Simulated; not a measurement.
# P2K6, r2SCAN: a self-consistent calculation at fixed positions

Program: an electronic-structure code (development build), plane waves with its own PAW datasets. The cell matches entry 1537335 of the Crystallography Open Database, at 0.997 times its volume per atom.

## Input

Lengths are in Å, energies in eV and positions fractional. Keys for the starting density, mixing and convergence are left out.

```yaml
crystal:
  lattice:
    - [5.68443845, 0.0, 0.0]
    - [-2.84221923, 4.92286754, 0.0]
    - [0.0, 0.0, 10.03841266]
  atoms:
    - { symbol: P, position: [0.3333, 0.6667, 0.25] }
    - { symbol: P, position: [0.6666, 0.3333, 0.75] }
    - { symbol: K, position: [0.3333, 0.6667, 0.5833] }
    - { symbol: K, position: [0.6666, 0.3333, 0.0833] }
    - { symbol: K, position: [0.3333, 0.6667, 0.9167] }
    - { symbol: K, position: [0.6667, 0.3334, 0.4167] }
    - { symbol: K, position: [0.0, 0.0, 0.25] }
    - { symbol: K, position: [0.0, 0.0, 0.75] }
kpoints:
  mp_grid: { grid: [4, 4, 2], shift: [0.0, 0.0, 0.5] }
magnetization:
  spin_polarized: false
scf:
  occupations: { method: fermi_dirac }
  lower_state_search: "off"
hamiltonian:
  pseudopotentials: { kind: paw }
  xc: r2scan
basis:
  ecutwfc: 500
```

## Result

- Free energy: -10776.0048 eV per cell, -1347.0006 eV per atom (its zero depends on the PAW datasets)
- Energy extrapolated to zero smearing: -10776.0030 eV per cell
- Valence electrons: 64
- k-points at the start of the run: 16
- Spin: not polarised

Electrons near each atom are the smooth valence density's integral over a sphere (radii in Å: P 1.39, K 1.40). The spheres may overlap, only waves up to 11 Å⁻¹ are summed, and the values aren't ionic charges.

| Atom | Electrons |
|---|---|
| P 1 | 4.23 |
| P 2 | 4.23 |
| K 3 | 7.84 |
| K 4 | 7.84 |
| K 5 | 7.84 |
| K 6 | 7.84 |
| K 7 | 7.86 |
| K 8 | 7.86 |

Long-wave Fourier components of the smooth valence density, as its integral over the cell times exp(-iG·r), in electrons:

| h k l | d, Å | Re | Im |
|---|---|---|---|
| 0 0 2 | 5.019 | -8.03 | 0.00 |
| 1 -1 0 | 4.923 | -3.96 | -0.01 |
| 1 0 0 | 4.923 | -3.96 | 0.00 |
| 0 1 0 | 4.923 | -3.96 | 0.00 |
| 1 -1 1 | 4.420 | -5.31 | 0.00 |
| 1 -1 -1 | 4.420 | 5.31 | 0.00 |
| 1 0 1 | 4.420 | 5.31 | 0.00 |
| 1 0 -1 | 4.420 | -5.32 | 0.00 |
| 0 1 1 | 4.420 | -5.31 | 0.00 |
| 0 1 -1 | 4.420 | 5.31 | 0.00 |
| 1 -1 2 | 3.515 | -14.8 | 0.00 |
| 1 -1 -2 | 3.515 | -14.8 | 0.00 |
| 1 0 2 | 3.515 | -14.8 | 0.00 |
| 1 0 -2 | 3.515 | -14.8 | 0.00 |

This state isn't known to be the ground state.
